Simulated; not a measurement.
# Tl4Zr2S6, PBE: a self-consistent calculation at fixed positions

Program: an electronic-structure code (development build), plane waves with its own PAW datasets. The cell is strained, with displaced atoms. It was generated, and needn't be a real material.

## Input

Lengths are in Å, energies in eV and positions fractional. Keys for the starting density, mixing and convergence are left out.

```yaml
crystal:
  lattice:
    - [7.732665, 0.201205, 0.183134]
    - [0.095701, 3.780878, 0.092245]
    - [-1.070317, 0.215628, 10.122214]
  atoms:
    - { symbol: Tl, position: [0.068518, 0.342507, 0.671496] }
    - { symbol: Tl, position: [0.903723, 0.721395, 0.335039] }
    - { symbol: Tl, position: [0.791461, 0.214964, 0.013524] }
    - { symbol: Tl, position: [0.250917, 0.768511, 0.002692] }
    - { symbol: Zr, position: [0.40821, 0.31493, 0.34375] }
    - { symbol: Zr, position: [0.576172, 0.771404, 0.67444] }
    - { symbol: S, position: [0.109685, 0.25908, 0.175663] }
    - { symbol: S, position: [0.851809, 0.753439, 0.83676] }
    - { symbol: S, position: [0.459051, 0.270589, 0.778264] }
    - { symbol: S, position: [0.547852, 0.792201, 0.220934] }
    - { symbol: S, position: [0.675402, 0.203972, 0.52167] }
    - { symbol: S, position: [0.32112, 0.751703, 0.486166] }
kpoints:
  mp_grid: { grid: [3, 5, 2], shift: [0.5, 0.5, 0.5] }
magnetization:
  spin_polarized: false
scf:
  occupations: { method: gaussian, width: 0.2389 }
  lower_state_search: "off"
hamiltonian:
  pseudopotentials: { kind: paw }
  xc: pbe
basis:
  ecutwfc: 420
```

## Result

- Free energy: -59566.9904 eV per cell, -4963.9159 eV per atom (its zero depends on the PAW datasets)
- Energy extrapolated to zero smearing: -59566.9896 eV per cell
- Valence electrons: 112
- k-points at the start of the run: 15
- Spin: not polarised

Electrons near each atom are the smooth valence density's integral over a sphere (radii in Å: Tl 1.40, Zr 1.40, S 1.32). The spheres may overlap, only waves up to 11 Å⁻¹ are summed, and the values aren't ionic charges.

| Atom | Electrons |
|---|---|
| Tl 1 | 11.16 |
| Tl 2 | 11.19 |
| Tl 3 | 11.28 |
| Tl 4 | 11.21 |
| Zr 5 | 10.02 |
| Zr 6 | 10.18 |
| S 7 | 5.28 |
| S 8 | 5.36 |
| S 9 | 5.51 |
| S 10 | 5.37 |
| S 11 | 5.45 |
| S 12 | 5.51 |

Long-wave Fourier components of the smooth valence density, as the integral over the cell of the density times exp(-iG·r), in electrons:

| h k l | d, Å | Re | Im |
|---|---|---|---|
| 0 0 1 | 10.136 | -2.56 | -0.30 |
| 1 0 0 | 7.700 | -2.81 | 1.59 |
| 1 0 -1 | 6.394 | 11.1 | 1.53 |
| 1 0 1 | 5.899 | 4.89 | -0.97 |
| 0 0 2 | 5.068 | -3.46 | -0.75 |
| 1 0 -2 | 4.405 | 3.75 | -0.24 |
| 1 0 2 | 4.080 | -0.58 | -2.77 |
| 2 0 0 | 3.850 | 1.27 | 6.10 |
| 0 1 0 | 3.774 | -3.80 | 2.01 |
| 2 0 -1 | 3.703 | -32.3 | -0.35 |
| 0 1 1 | 3.593 | 7.99 | -0.86 |
| 2 0 1 | 3.503 | -3.75 | 5.12 |
| 0 1 -1 | 3.483 | 3.33 | 0.38 |
| 1 1 0 | 3.466 | -3.17 | 2.20 |

This state isn't known to be the ground state.
